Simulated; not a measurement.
# MgMo6Se8, PBE: a self-consistent calculation at fixed positions

Program: an electronic-structure code (development build), plane waves with its own PAW datasets. The cell is a known structure type with other elements put in, at an estimated volume. It was generated, and needn't be a real material.

## Input

Lengths are in Å, energies in eV and positions fractional. Keys for the starting density, mixing and convergence are left out.

```yaml
crystal:
  lattice:
    - [6.644097, 0.0, 0.0]
    - [0.227103, 6.701145, 0.0]
    - [0.139141, 0.144757, 6.742242]
  atoms:
    - { symbol: Mg, position: [0.0, 0.0, 0.0] }
    - { symbol: Mo, position: [0.2375, 0.56443, 0.41916] }
    - { symbol: Mo, position: [0.7625, 0.43557, 0.58084] }
    - { symbol: Mo, position: [0.41765, 0.23305, 0.56528] }
    - { symbol: Mo, position: [0.58235, 0.76695, 0.43472] }
    - { symbol: Mo, position: [0.56678, 0.41669, 0.23264] }
    - { symbol: Mo, position: [0.43322, 0.58331, 0.76736] }
    - { symbol: Se, position: [0.124, 0.3924, 0.7369] }
    - { symbol: Se, position: [0.876, 0.6076, 0.2631] }
    - { symbol: Se, position: [0.2556, 0.2469, 0.2524] }
    - { symbol: Se, position: [0.7444, 0.7531, 0.7476] }
    - { symbol: Se, position: [0.3915, 0.7359, 0.1247] }
    - { symbol: Se, position: [0.6085, 0.2641, 0.8753] }
    - { symbol: Se, position: [0.7376, 0.1224, 0.3878] }
    - { symbol: Se, position: [0.2624, 0.8776, 0.6122] }
kpoints:
  mp_grid: { grid: [3, 3, 3], shift: [0.0, 0.5, 0.5] }
magnetization:
  spin_polarized: false
scf:
  occupations: { method: gaussian, width: 0.0426 }
  lower_state_search: "off"
hamiltonian:
  pseudopotentials: { kind: paw }
  xc: pbe
basis:
  ecutwfc: 420
```

## Result

- Free energy: -75419.1438 eV per cell, -5027.9429 eV per atom (its zero depends on the PAW datasets)
- Energy extrapolated to zero smearing: -75419.1383 eV per cell
- Valence electrons: 222
- k-points at the start of the run: 14
- Spin: not polarised

Electrons near each atom are the smooth valence density's integral over a sphere (radii in Å: Mg 1.40, Mo 1.40, Se 1.40). The spheres may overlap, only waves up to 11 Å⁻¹ are summed, and the values aren't ionic charges.

| Atom | Electrons |
|---|---|
| Mg 1 | 8.52 |
| Mo 2 | 13.12 |
| Mo 3 | 13.12 |
| Mo 4 | 13.13 |
| Mo 5 | 13.13 |
| Mo 6 | 13.14 |
| Mo 7 | 13.14 |
| Se 8 | 15.34 |
| Se 9 | 15.34 |
| Se 10 | 15.43 |
| Se 11 | 15.43 |
| Se 12 | 15.34 |
| Se 13 | 15.34 |
| Se 14 | 15.33 |
| Se 15 | 15.33 |

Long-wave Fourier components of the smooth valence density, as its integral over the cell times exp(-iG·r), in electrons:

| h k l | d, Å | Re | Im |
|---|---|---|---|
| 0 0 1 | 6.742 | -36.8 | 0.00 |
| 0 1 0 | 6.700 | -36.1 | 0.00 |
| 1 0 0 | 6.639 | -38.0 | 0.00 |
| 0 1 1 | 4.804 | 5.44 | 0.00 |
| 1 1 0 | 4.797 | 6.31 | 0.00 |
| 1 0 1 | 4.778 | 7.01 | 0.00 |
| 0 1 -1 | 4.702 | 8.23 | 0.00 |
| 1 0 -1 | 4.684 | 7.25 | 0.00 |
| 1 -1 0 | 4.639 | 8.14 | 0.00 |
| 1 1 1 | 3.965 | 19.5 | 0.00 |
| 1 1 -1 | 3.855 | 14.7 | 0.00 |
| 1 -1 -1 | 3.823 | 14.4 | 0.00 |
| 1 -1 1 | 3.820 | 12.6 | 0.00 |
| 0 0 2 | 3.371 | -31.2 | 0.00 |

This state isn't known to be the ground state.
